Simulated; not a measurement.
# SBeO4, RPBE: a self-consistent calculation at fixed positions

Program: an electronic-structure code (development build), plane waves with its own PAW datasets. The cell matches entry 1528540 of the Crystallography Open Database, at 0.978 times its volume per atom.

## Input

Lengths are in Å, energies in eV and positions fractional. Keys for the starting density, mixing and convergence are left out.

```yaml
crystal:
  lattice:
    - [-2.22814329, 2.22814329, 3.42409549]
    - [2.22814329, -2.22814329, 3.42409549]
    - [2.22814329, 2.22814329, -3.42409549]
  atoms:
    - { symbol: S, position: [0.0, 0.0, 0.0] }
    - { symbol: Be, position: [0.75, 0.25, 0.5] }
    - { symbol: O, position: [0.364, 0.002, 0.106] }
    - { symbol: O, position: [0.998, 0.104, 0.362] }
    - { symbol: O, position: [0.896, 0.258, 0.894] }
    - { symbol: O, position: [0.742, 0.636, 0.638] }
kpoints:
  mp_grid: { grid: [5, 5, 6], shift: [0.0, 0.0, 0.0] }
magnetization:
  spin_polarized: false
scf:
  occupations: { method: fermi_dirac }
  lower_state_search: "off"
hamiltonian:
  pseudopotentials: { kind: paw }
  xc: rpbe
basis:
  ecutwfc: 420
```

## Result

- Free energy: -3276.5522 eV per cell, -546.0920 eV per atom (its zero depends on the PAW datasets)
- Energy extrapolated to zero smearing: -3276.5522 eV per cell
- Valence electrons: 32
- k-points at the start of the run: 76
- Spin: not polarised

Electrons near each atom are the smooth valence density's integral over a sphere (radii in Å: S 1.32, Be 1.31, O 0.95). The spheres may overlap, only waves up to 11 Å⁻¹ are summed, and the values aren't ionic charges.

| Atom | Electrons |
|---|---|
| S 1 | 10.00 |
| Be 2 | 5.58 |
| O 3 | 6.04 |
| O 4 | 6.04 |
| O 5 | 6.04 |
| O 6 | 6.04 |

Long-wave Fourier components of the smooth valence density, as its integral over the cell times exp(-iG·r), in electrons:

| h k l | d, Å | Re | Im |
|---|---|---|---|
| 0 1 0 | 3.735 | 8.45 | -5.07 |
| 0 1 -1 | 3.735 | 8.45 | 5.07 |
| 1 0 0 | 3.735 | 8.45 | 5.07 |
| 1 0 -1 | 3.735 | 8.45 | -5.07 |
| 1 1 -1 | 3.424 | 0.86 | 0.00 |
| 0 0 1 | 3.151 | 3.13 | 0.00 |
| 1 -1 0 | 3.151 | 3.13 | 0.00 |
| 0 2 -1 | 2.319 | 1.40 | 10.5 |
| 1 1 0 | 2.319 | 1.40 | -10.5 |
| 1 1 -2 | 2.319 | 1.40 | -10.5 |
| 2 0 -1 | 2.319 | 1.40 | 10.5 |
| 1 -1 1 | 2.228 | -5.73 | 0.00 |
| 1 -1 -1 | 2.228 | -5.73 | 0.00 |
| 1 2 -2 | 2.032 | -3.08 | 2.31 |

This state isn't known to be the ground state.
